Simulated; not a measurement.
# As4Nb5Pd4, r2SCAN: a self-consistent calculation at fixed positions

Program: an electronic-structure code (development build), plane waves with its own PAW datasets. The cell matches entry 1536211 of the Crystallography Open Database, at 1.020 times its volume per atom.

## Input

Lengths are in Å, energies in eV and positions fractional. Keys for the starting density, mixing and convergence are left out.

```yaml
crystal:
  lattice:
    - [-5.25708783, 5.25708783, 1.90581198]
    - [5.25708783, -5.25708783, 1.90581198]
    - [5.25708783, 5.25708783, -1.90581198]
  atoms:
    - { symbol: As, position: [0.24482, 0.06659, 0.31141] }
    - { symbol: As, position: [0.06659, 0.75518, 0.82177] }
    - { symbol: As, position: [0.75518, 0.93341, 0.68859] }
    - { symbol: As, position: [0.93341, 0.24482, 0.17823] }
    - { symbol: Nb, position: [0.38055, 0.30972, 0.69027] }
    - { symbol: Nb, position: [0.30972, 0.61945, 0.92917] }
    - { symbol: Nb, position: [0.61945, 0.69028, 0.30973] }
    - { symbol: Nb, position: [0.69028, 0.38055, 0.07083] }
    - { symbol: Pd, position: [0.11028, 0.40547, 0.51575] }
    - { symbol: Pd, position: [0.40547, 0.88972, 0.29519] }
    - { symbol: Pd, position: [0.88972, 0.59453, 0.48425] }
    - { symbol: Pd, position: [0.59453, 0.11028, 0.70481] }
    - { symbol: Nb, position: [0.0, 0.0, 0.0] }
kpoints:
  mp_grid: { grid: [5, 5, 3], shift: [0.5, 0.5, 0.0] }
magnetization:
  spin_polarized: false
scf:
  occupations: { method: fermi_dirac }
  lower_state_search: "off"
hamiltonian:
  pseudopotentials: { kind: paw }
  xc: r2scan
basis:
  ecutwfc: 500
```

## Result

- Free energy: -70226.9375 eV per cell, -5402.0721 eV per atom (its zero depends on the PAW datasets)
- Energy extrapolated to zero smearing: -70226.8405 eV per cell
- Valence electrons: 197
- k-points at the start of the run: 38
- Spin: not polarised

Electrons near each atom are the smooth valence density's integral over a sphere (radii in Å: As 1.40, Nb 1.40, Pd 1.40). The spheres may overlap, only waves up to 11 Å⁻¹ are summed, and the values aren't ionic charges.

| Atom | Electrons |
|---|---|
| As 1 | 14.63 |
| As 2 | 14.63 |
| As 3 | 14.63 |
| As 4 | 14.63 |
| Nb 5 | 11.25 |
| Nb 6 | 11.25 |
| Nb 7 | 11.25 |
| Nb 8 | 11.25 |
| Pd 9 | 17.58 |
| Pd 10 | 17.59 |
| Pd 11 | 17.58 |
| Pd 12 | 17.59 |
| Nb 13 | 11.43 |

Long-wave Fourier components of the smooth valence density, as its integral over the cell times exp(-iG·r), in electrons:

| h k l | d, Å | Re | Im |
|---|---|---|---|
| 0 0 1 | 7.435 | -17.0 | 0.00 |
| 1 -1 0 | 7.435 | -17.0 | 0.00 |
| 1 -1 1 | 5.257 | 5.60 | 0.00 |
| 1 -1 -1 | 5.257 | 5.60 | 0.00 |
| 0 0 2 | 3.717 | -19.9 | 0.00 |
| 2 -2 0 | 3.717 | -19.9 | 0.00 |
| 0 1 0 | 3.583 | 9.90 | 0.00 |
| 0 1 -1 | 3.583 | 9.90 | 0.00 |
| 1 0 0 | 3.583 | 9.90 | 0.00 |
| 1 0 -1 | 3.583 | 9.90 | 0.00 |
| 1 -1 2 | 3.325 | 23.9 | 0.00 |
| 1 -1 -2 | 3.325 | -10.5 | 0.00 |
| 2 -2 1 | 3.325 | -10.5 | 0.00 |
| 2 -2 -1 | 3.325 | 23.9 | 0.00 |

This state isn't known to be the ground state.
